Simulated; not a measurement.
# Pr3InO, a composed functional: a self-consistent calculation at fixed positions

Program: an electronic-structure code (development build), plane waves with its own PAW datasets. The cell is a slab in vacuum. It was generated, and needn't be a real material.

## Input

Lengths are in Å, energies in eV and positions fractional. Keys for the starting density, mixing and convergence are left out.

```yaml
crystal:
  lattice:
    - [4.948988, 0.0, 0.0]
    - [-0.326382, 4.947329, 0.0]
    - [0.0, 0.0, 19.67733675]
  atoms:
    - { symbol: Pr, position: [0.562853, 0.986427, 0.56373985] }
    - { symbol: Pr, position: [0.442869, 0.502032, 0.43511444] }
    - { symbol: Pr, position: [0.967968, 0.484935, 0.56803097] }
    - { symbol: In, position: [0.981205, 0.992755, 0.43196903] }
    - { symbol: O, position: [0.518938, 0.504776, 0.55555404] }
kpoints:
  mp_grid: { grid: [4, 4, 1], shift: [0.5, 0.5, 0.0] }
magnetization:
  spin_polarized: false
scf:
  occupations: { method: fermi_dirac }
  lower_state_search: "off"
hamiltonian:
  pseudopotentials: { kind: paw }
  xc: { exchange: { rpbe: 0.61, slater: 0.39 }, correlation: vwn5 }
efield:
  axis: 3
  dipole_correction: true
  amplitude: 0.047
basis:
  ecutwfc: 420
```

## Result

- Free energy: -26884.8944 eV per cell, -5376.9789 eV per atom (its zero depends on the PAW datasets)
- Energy extrapolated to zero smearing: -26884.1690 eV per cell
- Valence electrons: 58
- k-points at the start of the run: 8
- Spin: not polarised

Electrons near each atom are the smooth valence density's integral over a sphere (radii in Å: Pr 1.40, In 1.40, O 0.95). The spheres may overlap, only waves up to 11 Å⁻¹ are summed, and the values aren't ionic charges.

| Atom | Electrons |
|---|---|
| Pr 1 | 10.55 |
| Pr 2 | 10.43 |
| Pr 3 | 10.58 |
| In 4 | 11.47 |
| O 5 | 5.68 |

Long-wave Fourier components of the smooth valence density, as its integral over the cell times exp(-iG·r), in electrons:

| h k l | d, Å | Re | Im |
|---|---|---|---|
| 0 0 1 | 19.677 | -52.2 | 1.88 |
| 0 0 2 | 9.839 | 36.8 | -3.29 |
| 0 0 3 | 6.559 | -16.8 | 4.03 |
| 0 1 0 | 4.947 | -3.81 | 0.66 |
| 1 0 0 | 4.938 | -2.76 | 4.11 |
| 0 0 4 | 4.919 | -2.30 | -4.17 |
| 0 1 1 | 4.798 | 3.88 | -3.44 |
| 0 1 -1 | 4.798 | 3.38 | 2.22 |
| 1 0 1 | 4.790 | -0.20 | -6.10 |
| 1 0 -1 | 4.790 | 5.91 | -1.33 |
| 0 1 2 | 4.420 | -3.49 | 5.54 |
| 0 1 -2 | 4.420 | -2.64 | -4.61 |
| 1 0 2 | 4.413 | 2.32 | 7.09 |
| 1 0 -2 | 4.413 | -8.34 | -1.77 |

This state isn't known to be the ground state.
